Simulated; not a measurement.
# AsTl2O2S6, a composed functional: a self-consistent calculation at fixed positions

Program: an electronic-structure code (development build), plane waves with its own PAW datasets. The cell is a known structure type with other elements put in, at an estimated volume. It was generated, and needn't be a real material.

## Input

Lengths are in Å, energies in eV and positions fractional. Keys for the starting density, mixing and convergence are left out.

```yaml
crystal:
  lattice:
    - [6.435548, 0.0, 0.0]
    - [-3.217774, 5.573348, 0.0]
    - [0.0, 0.0, 6.901836]
  atoms:
    - { symbol: As, position: [0.0, 0.0, 0.0] }
    - { symbol: Tl, position: [0.33333, 0.66667, 0.3823] }
    - { symbol: Tl, position: [0.66667, 0.33333, 0.6177] }
    - { symbol: O, position: [0.33333, 0.66667, 0.9266] }
    - { symbol: O, position: [0.66667, 0.33333, 0.0734] }
    - { symbol: S, position: [0.2051, 0.3346, 0.7684] }
    - { symbol: S, position: [0.6654, 0.8705, 0.7684] }
    - { symbol: S, position: [0.1295, 0.7949, 0.7684] }
    - { symbol: S, position: [0.7949, 0.6654, 0.2316] }
    - { symbol: S, position: [0.3346, 0.1295, 0.2316] }
    - { symbol: S, position: [0.8705, 0.2051, 0.2316] }
kpoints:
  mp_grid: { grid: [3, 3, 3], shift: [0.0, 0.0, 0.5] }
magnetization:
  spin_polarized: false
scf:
  occupations: { method: methfessel_paxton, width: 0.0311 }
  lower_state_search: "off"
hamiltonian:
  pseudopotentials: { kind: paw }
  xc: { exchange: pbe, correlation: pbe }
basis:
  ecutwfc: 420
```

## Result

- Free energy: -34282.7016 eV per cell, -3116.6092 eV per atom (its zero depends on the PAW datasets)
- Energy extrapolated to zero smearing: -34282.7014 eV per cell
- Valence electrons: 89
- k-points at the start of the run: 8
- Spin: not polarised

Electrons near each atom are the smooth valence density's integral over a sphere (radii in Å: As 1.40, Tl 1.40, O 0.95, S 1.32). The spheres may overlap, only waves up to 11 Å⁻¹ are summed, and the values aren't ionic charges.

| Atom | Electrons |
|---|---|
| As 1 | 13.99 |
| Tl 2 | 11.12 |
| Tl 3 | 11.12 |
| O 4 | 5.32 |
| O 5 | 5.32 |
| S 6 | 5.03 |
| S 7 | 5.03 |
| S 8 | 5.03 |
| S 9 | 5.03 |
| S 10 | 5.03 |
| S 11 | 5.03 |

Long-wave Fourier components of the smooth valence density, as its integral over the cell times exp(-iG·r), in electrons:

| h k l | d, Å | Re | Im |
|---|---|---|---|
| 0 0 1 | 6.902 | 10.6 | 0.00 |
| 0 1 0 | 5.573 | 1.30 | 0.00 |
| 1 0 0 | 5.573 | 1.30 | 0.00 |
| 1 -1 0 | 5.573 | 1.30 | 0.00 |
| 0 1 1 | 4.336 | 15.1 | 0.00 |
| 0 1 -1 | 4.336 | 14.1 | 0.00 |
| 1 0 1 | 4.336 | 14.1 | 0.00 |
| 1 0 -1 | 4.336 | 15.1 | 0.00 |
| 1 -1 1 | 4.336 | 15.1 | 0.00 |
| 1 -1 -1 | 4.336 | 14.1 | 0.00 |
| 0 0 2 | 3.451 | -0.39 | 0.00 |
| 1 1 0 | 3.218 | 27.8 | 0.00 |
| 1 -2 0 | 3.218 | 27.8 | 0.00 |
| 2 -1 0 | 3.218 | 27.8 | 0.00 |

This state isn't known to be the ground state.
